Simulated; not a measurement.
# SO4Ni, PBE0: a self-consistent calculation at fixed positions

Program: an electronic-structure code (development build), plane waves with its own PAW datasets. The cell is a known structure type with other elements put in, at an estimated volume. It was generated, and needn't be a real material.

## Input

Lengths are in Å, energies in eV and positions fractional. Keys for the starting density, mixing and convergence are left out.

```yaml
crystal:
  lattice:
    - [0.0, 3.488914, 3.488914]
    - [3.488914, 0.0, 3.488914]
    - [3.488914, 3.488914, 0.0]
  atoms:
    - { symbol: S, position: [0.0, 0.0, 0.0], spin: 0.0 }
    - { symbol: O, position: [0.88, 0.88, 0.88], spin: 0.0 }
    - { symbol: O, position: [0.88, 0.88, 0.36], spin: 0.0 }
    - { symbol: O, position: [0.36, 0.88, 0.88], spin: 0.0 }
    - { symbol: O, position: [0.88, 0.36, 0.88], spin: 0.0 }
    - { symbol: Ni, position: [0.75, 0.75, 0.75], spin: 2.0 }
kpoints:
  mp_grid: { grid: [5, 5, 5], shift: [0, 0, 0] }
magnetization:
  spin_polarized: true
scf:
  occupations: { method: fermi_dirac, width: 0.0306 }
hamiltonian:
  pseudopotentials: { kind: paw }
  xc: pbe0
basis:
  ecutwfc: 420
```

## Result

- Free energy: -9001.0317 eV per cell, -1500.1720 eV per atom (its zero depends on the PAW datasets)
- Energy extrapolated to zero smearing: -9001.0317 eV per cell
- Valence electrons: 48
- k-points at the start of the run: 10
- Spin: collinear
- Total spin moment of the cell: about 2.0 μB

Electrons near each atom are the smooth valence density's integral over a sphere (radii in Å: S 1.32, O 0.95, Ni 1.38). The spheres may overlap, only waves up to 11 Å⁻¹ are summed, and the values aren't ionic charges. The spin moments are the program's own, from other spheres that don't overlap.

| Atom | Electrons | Spin moment, μB |
|---|---|---|
| S 1 | 10.73 | 0.03 |
| O 2 | 6.30 | 0.05 |
| O 3 | 6.30 | 0.05 |
| O 4 | 6.31 | 0.05 |
| O 5 | 6.30 | 0.05 |
| Ni 6 | 22.05 | 1.44 |

Long-wave Fourier components of the smooth valence density, as the integral over the cell of the density times exp(-iG·r), in electrons:

| h k l | d, Å | Re | Im |
|---|---|---|---|
| 0 0 1 | 4.029 | 11.3 | 21.6 |
| 0 1 0 | 4.029 | 11.3 | 21.6 |
| 1 0 0 | 4.029 | 11.4 | 21.6 |
| 1 1 1 | 4.029 | 11.3 | -21.6 |
| 0 1 1 | 3.489 | -10.2 | -0.03 |
| 1 0 1 | 3.489 | -10.2 | 0.03 |
| 1 1 0 | 3.489 | -10.2 | 0.03 |
| 0 1 -1 | 2.467 | 13.6 | 0.00 |
| 1 0 -1 | 2.467 | 13.6 | -0.03 |
| 1 1 2 | 2.467 | 13.6 | 0.00 |
| 1 2 1 | 2.467 | 13.6 | 0.00 |
| 1 -1 0 | 2.467 | 13.6 | -0.03 |
| 2 1 1 | 2.467 | 13.6 | -0.03 |
| 0 1 2 | 2.104 | -3.54 | -6.10 |

This state isn't known to be the ground state.
